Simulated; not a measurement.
# Ba2Mn2P2O2, PBEsol: a self-consistent calculation at fixed positions

Program: an electronic-structure code (development build), plane waves with its own PAW datasets. The cell is a known structure type with other elements put in, at an estimated volume. It was generated, and needn't be a real material.

## Input

Lengths are in Å, energies in eV and positions fractional. Keys for the starting density, mixing and convergence are left out.

```yaml
crystal:
  lattice:
    - [4.093314, 0.0, 0.0]
    - [0.0, 4.093314, 0.0]
    - [0.0, 0.0, 9.30853]
  atoms:
    - { symbol: Ba, position: [0.25, 0.25, 0.33343] }
    - { symbol: Ba, position: [0.75, 0.75, 0.66657] }
    - { symbol: Mn, position: [0.25, 0.75, 0.0] }
    - { symbol: Mn, position: [0.75, 0.25, 0.0] }
    - { symbol: P, position: [0.75, 0.75, 0.1444] }
    - { symbol: P, position: [0.25, 0.25, 0.8556] }
    - { symbol: O, position: [0.25, 0.75, 0.5] }
    - { symbol: O, position: [0.75, 0.25, 0.5] }
kpoints:
  mp_grid: { grid: [5, 5, 2], shift: [0.0, 0.0, 0.0] }
magnetization:
  spin_polarized: false
scf:
  occupations: { method: fermi_dirac }
  lower_state_search: "off"
hamiltonian:
  pseudopotentials: { kind: paw }
  xc: pbesol
basis:
  ecutwfc: 420
```

## Result

- Free energy: -22066.9358 eV per cell, -2758.3670 eV per atom (its zero depends on the PAW datasets)
- Energy extrapolated to zero smearing: -22066.7006 eV per cell
- Valence electrons: 72
- k-points at the start of the run: 12
- Spin: not polarised

Electrons near each atom are the smooth valence density's integral over a sphere (radii in Å: Ba 1.40, Mn 1.40, P 1.39, O 0.95). The spheres may overlap, only waves up to 11 Å⁻¹ are summed, and the values aren't ionic charges.

| Atom | Electrons |
|---|---|
| Ba 1 | 7.45 |
| Ba 2 | 7.45 |
| Mn 3 | 14.46 |
| Mn 4 | 14.46 |
| P 5 | 4.52 |
| P 6 | 4.52 |
| O 7 | 5.48 |
| O 8 | 5.48 |

Long-wave Fourier components of the smooth valence density, as its integral over the cell times exp(-iG·r), in electrons:

| h k l | d, Å | Re | Im |
|---|---|---|---|
| 0 0 1 | 9.309 | 13.6 | 0.00 |
| 0 0 2 | 4.654 | 28.6 | 0.00 |
| 0 1 1 | 3.747 | -4.41 | 0.00 |
| 0 1 -1 | 3.747 | 4.41 | 0.00 |
| 1 0 1 | 3.747 | -4.41 | 0.00 |
| 1 0 -1 | 3.747 | 4.41 | 0.00 |
| 0 0 3 | 3.103 | 15.9 | 0.00 |
| 0 1 2 | 3.074 | 9.81 | 0.00 |
| 0 1 -2 | 3.074 | -9.81 | 0.00 |
| 1 0 2 | 3.074 | 9.81 | 0.00 |
| 1 0 -2 | 3.074 | -9.81 | 0.00 |
| 1 1 0 | 2.894 | 19.3 | 0.00 |
| 1 -1 0 | 2.894 | -19.3 | 0.00 |
| 1 1 1 | 2.764 | 12.3 | 0.00 |

This state isn't known to be the ground state.
